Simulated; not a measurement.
# Rb3Au3Sb2, HSE06: a self-consistent calculation at fixed positions

Program: an electronic-structure code (development build), plane waves with its own PAW datasets. The cell is strained, with displaced atoms. It was generated, and needn't be a real material.

## Input

Lengths are in Å, energies in eV and positions fractional. Keys for the starting density, mixing and convergence are left out.

```yaml
crystal:
  lattice:
    - [3.214725, 5.55361, -0.002979]
    - [-3.216001, 5.554347, -0.001938]
    - [-3.216745, 1.848506, 7.217678]
  atoms:
    - { symbol: Rb, position: [0.490355, 0.976986, 0.488967] }
    - { symbol: Rb, position: [0.067278, 0.833176, 0.248937] }
    - { symbol: Rb, position: [0.896787, 0.184433, 0.732874] }
    - { symbol: Au, position: [0.495086, 0.533476, 0.984422] }
    - { symbol: Au, position: [0.97628, 0.497198, 0.04021] }
    - { symbol: Au, position: [0.485254, 0.014145, 0.996532] }
    - { symbol: Sb, position: [0.259226, 0.445818, 0.749982] }
    - { symbol: Sb, position: [0.786735, 0.487735, 0.264882] }
kpoints:
  mp_grid: { grid: [2, 2, 2], shift: [0, 0, 0] }
magnetization:
  spin_polarized: false
scf:
  occupations: { method: fermi_dirac }
hamiltonian:
  pseudopotentials: { kind: paw }
  xc: hse06
basis:
  ecutwfc: 420
```

## Result

The hybrid ran on the mesh above. Its free energy and density were then corrected to a 4×4×3 mesh, by adding the change that a PBE run showed between the two meshes.

- Free energy: -62245.2065 eV per cell, -7780.6508 eV per atom (its zero depends on the PAW datasets)
- Valence electrons: 114
- k-points at the start of the run: 8
- Spin: not polarised

Electrons near each atom are the smooth valence density's integral over a sphere (radii in Å: Rb 1.40, Au 1.40, Sb 1.40). The spheres may overlap, only waves up to 11 Å⁻¹ are summed, and the values aren't ionic charges.

| Atom | Electrons |
|---|---|
| Rb 1 | 7.45 |
| Rb 2 | 7.48 |
| Rb 3 | 7.48 |
| Au 4 | 17.80 |
| Au 5 | 18.14 |
| Au 6 | 18.04 |
| Sb 7 | 13.36 |
| Sb 8 | 13.61 |

Long-wave Fourier components of the smooth valence density, as its integral over the cell times exp(-iG·r), in electrons:

| h k l | d, Å | Re | Im |
|---|---|---|---|
| 0 0 1 | 7.218 | 42.0 | -2.76 |
| 0 1 1 | 5.391 | -6.17 | 3.81 |
| 1 0 0 | 5.389 | -9.39 | 0.98 |
| 1 1 0 | 5.381 | -16.9 | -6.69 |
| 1 0 -1 | 4.951 | -28.8 | 8.75 |
| 0 1 0 | 4.950 | -27.0 | -2.78 |
| 1 1 1 | 4.940 | -26.7 | 1.75 |
| 0 1 2 | 3.880 | 7.61 | 9.76 |
| 1 0 1 | 3.879 | 6.27 | -9.28 |
| 1 1 -1 | 3.878 | 6.66 | -6.30 |
| 0 0 2 | 3.609 | 13.1 | -1.88 |
| 1 0 -2 | 3.419 | -28.8 | 9.87 |
| 0 1 -1 | 3.418 | -27.0 | -0.81 |
| 1 1 2 | 3.414 | -19.0 | 0.68 |

This state isn't known to be the ground state.
